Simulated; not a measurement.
# Sb2SnLa, PBE: a self-consistent calculation at fixed positions

Program: an electronic-structure code (development build), plane waves with its own PAW datasets. The cell is a known structure type with other elements put in, then strained and with its atoms displaced. It was generated, and needn't be a real material.

## Input

Lengths are in Å, energies in eV and positions fractional. Keys for the starting density, mixing and convergence are left out.

```yaml
crystal:
  lattice:
    - [-0.221139, 3.699929, 3.806059]
    - [3.619764, -0.142378, 3.727297]
    - [3.686683, 3.688086, -0.209297]
  atoms:
    - { symbol: Sb, position: [0.227229, 0.310528, 0.2989] }
    - { symbol: Sb, position: [0.741887, 0.693028, 0.867419] }
    - { symbol: Sn, position: [0.038561, 0.988012, 0.007191] }
    - { symbol: La, position: [0.517441, 0.494824, 0.520857] }
kpoints:
  mp_grid: { grid: [4, 4, 4], shift: [0.0, 0.5, 0.0] }
magnetization:
  spin_polarized: false
scf:
  occupations: { method: fermi_dirac, width: 0.086 }
  lower_state_search: "off"
hamiltonian:
  pseudopotentials: { kind: paw }
  xc: pbe
basis:
  ecutwfc: 420
```

## Result

- Free energy: -25244.2645 eV per cell, -6311.0661 eV per atom (its zero depends on the PAW datasets)
- Energy extrapolated to zero smearing: -25244.2335 eV per cell
- Valence electrons: 55
- k-points at the start of the run: 32
- Spin: not polarised

Electrons near each atom are the smooth valence density's integral over a sphere (radii in Å: Sb 1.40, Sn 1.40, La 1.40). The spheres may overlap, only waves up to 11 Å⁻¹ are summed, and the values aren't ionic charges.

| Atom | Electrons |
|---|---|
| Sb 1 | 13.20 |
| Sb 2 | 13.20 |
| Sn 3 | 12.18 |
| La 4 | 8.33 |

Long-wave Fourier components of the smooth valence density, as the integral over the cell of the density times exp(-iG·r), in electrons:

| h k l | d, Å | Re | Im |
|---|---|---|---|
| 1 0 0 | 4.504 | 4.73 | -1.68 |
| 0 0 1 | 4.481 | 8.25 | -2.15 |
| 0 1 0 | 4.383 | -4.32 | 0.67 |
| 1 1 1 | 4.167 | 6.11 | -1.94 |
| 1 1 0 | 3.861 | -4.82 | -3.82 |
| 1 0 1 | 3.761 | -3.87 | 4.35 |
| 0 1 1 | 3.753 | -2.73 | 10.3 |
| 1 0 -1 | 2.800 | 24.4 | 8.14 |
| 0 1 -1 | 2.745 | 22.8 | 8.13 |
| 1 -1 0 | 2.716 | 25.2 | -1.19 |
| 2 1 1 | 2.646 | 24.3 | -9.40 |
| 1 1 2 | 2.602 | 18.5 | -15.4 |
| 1 2 1 | 2.594 | 22.5 | -7.48 |
| 1 1 -1 | 2.382 | -1.99 | -5.15 |

This state isn't known to be the ground state.
